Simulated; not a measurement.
# Ag3IS, PBE0 with spin-orbit coupling: a self-consistent calculation at fixed positions

Program: an electronic-structure code (development build), plane waves with its own PAW datasets. The cell is strained, with displaced atoms. It was generated, and needn't be a real material.

## Input

Lengths are in Å, energies in eV and positions fractional. Keys for the starting density, mixing and convergence are left out.

```yaml
crystal:
  lattice:
    - [4.785721, -0.079652, 0.071707]
    - [-0.079652, 4.92471, -0.077954]
    - [0.071707, -0.077954, 4.889632]
  atoms:
    - { symbol: Ag, position: [0.563158, 0.430607, 0.029327] }
    - { symbol: Ag, position: [0.012405, 0.523977, 0.444926] }
    - { symbol: Ag, position: [0.3843, 0.940711, 0.514204] }
    - { symbol: I, position: [0.9806, 0.987243, 0.970905] }
    - { symbol: S, position: [0.540321, 0.505771, 0.531204] }
kpoints:
  mp_grid: { grid: [2, 2, 2], shift: [0, 0, 0] }
magnetization:
  noncollinear: true
  spin_orbit: true
scf:
  occupations: { method: fermi_dirac }
hamiltonian:
  pseudopotentials: { kind: paw_fr }
  xc: pbe0
basis:
  ecutwfc: 420
```

## Result

The hybrid ran on the mesh above. Its free energy and density were then corrected to a 4×4×4 mesh, by adding the change that a PBE run showed between the two meshes.

- Free energy: -31194.3858 eV per cell, -6238.8772 eV per atom (its zero depends on the PAW datasets)
- Valence electrons: 80
- k-points at the start of the run: 8
- Spin: spinor wavefunctions, with every site's spin moment under 0.01 μB

Electrons near each atom are the smooth valence density's integral over a sphere (radii in Å: Ag 1.40, I 1.40, S 1.32). The spheres may overlap, only waves up to 11 Å⁻¹ are summed, and the values aren't ionic charges.

| Atom | Electrons |
|---|---|
| Ag 1 | 18.03 |
| Ag 2 | 18.13 |
| Ag 3 | 18.09 |
| I 4 | 15.10 |
| S 5 | 5.63 |

Long-wave Fourier components of the smooth valence density, as its integral over the cell times exp(-iG·r), in electrons:

| h k l | d, Å | Re | Im |
|---|---|---|---|
| 0 1 0 | 4.921 | -6.27 | 2.76 |
| 0 0 1 | 4.886 | -6.17 | -3.59 |
| 1 0 0 | 4.782 | -1.48 | -2.92 |
| 0 1 -1 | 3.522 | 3.09 | -21.7 |
| 1 -1 0 | 3.486 | -2.98 | -16.4 |
| 1 0 1 | 3.468 | -0.06 | 14.2 |
| 0 1 1 | 3.415 | 0.91 | -2.46 |
| 1 1 0 | 3.376 | 8.08 | -7.23 |
| 1 0 -1 | 3.369 | -2.24 | 17.6 |
| 1 -1 1 | 2.897 | 37.0 | 0.92 |
| 1 -1 -1 | 2.782 | 38.9 | -6.60 |
| 1 1 -1 | 2.779 | 33.3 | 7.64 |
| 1 1 1 | 2.776 | 36.7 | 14.4 |
| 0 2 0 | 2.461 | 34.8 | 13.6 |

This state isn't known to be the ground state.
